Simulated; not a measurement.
# Zr2, r2SCAN: a self-consistent calculation at fixed positions

Program: an electronic-structure code (development build), plane waves with its own PAW datasets. The cell is a known structure type with other elements put in, at an estimated volume. It was generated, and needn't be a real material.

## Input

Lengths are in Å, energies in eV and positions fractional. Keys for the starting density, mixing and convergence are left out.

```yaml
crystal:
  lattice:
    - [1.533945, 2.656867, 0.0]
    - [-1.533945, 2.656867, 0.0]
    - [0.0, 0.0, 4.848023]
  atoms:
    - { symbol: Zr, position: [0.3333, 0.3334, 0.25] }
    - { symbol: Zr, position: [0.6666, 0.6667, 0.75] }
kpoints:
  mp_grid: { grid: [7, 7, 4], shift: [0.0, 0.0, 0.0] }
magnetization:
  spin_polarized: false
scf:
  occupations: { method: fermi_dirac }
  lower_state_search: "off"
hamiltonian:
  pseudopotentials: { kind: paw }
  xc: r2scan
basis:
  ecutwfc: 500
```

## Result

- Free energy: -8389.6214 eV per cell, -4194.8107 eV per atom (its zero depends on the PAW datasets)
- Energy extrapolated to zero smearing: -8389.5903 eV per cell
- Valence electrons: 24
- k-points at the start of the run: 48
- Spin: not polarised

Electrons near each atom are the smooth valence density's integral over a sphere (radii in Å: Zr 1.40). The spheres may overlap, only waves up to 11 Å⁻¹ are summed, and the values aren't ionic charges.

| Atom | Electrons |
|---|---|
| Zr 1 | 10.33 |
| Zr 2 | 10.33 |

Long-wave Fourier components of the smooth valence density, as its integral over the cell times exp(-iG·r), in electrons:

| h k l | d, Å | Re | Im |
|---|---|---|---|
| 1 0 0 | 2.657 | -5.09 | 0.00 |
| 0 1 0 | 2.657 | -5.09 | 0.00 |
| 1 1 0 | 2.657 | -5.09 | 0.00 |
| 0 0 2 | 2.424 | -8.85 | 0.00 |
| 1 0 1 | 2.330 | -7.14 | 0.00 |
| 1 0 -1 | 2.330 | 7.14 | 0.00 |
| 0 1 1 | 2.330 | -7.14 | 0.00 |
| 0 1 -1 | 2.330 | 7.14 | 0.00 |
| 1 1 1 | 2.330 | 7.14 | 0.00 |
| 1 1 -1 | 2.330 | -7.14 | 0.00 |
| 1 0 2 | 1.791 | 2.57 | 0.00 |
| 1 0 -2 | 1.791 | 2.57 | 0.00 |
| 0 1 2 | 1.791 | 2.57 | 0.00 |
| 0 1 -2 | 1.791 | 2.57 | 0.00 |

This state isn't known to be the ground state.
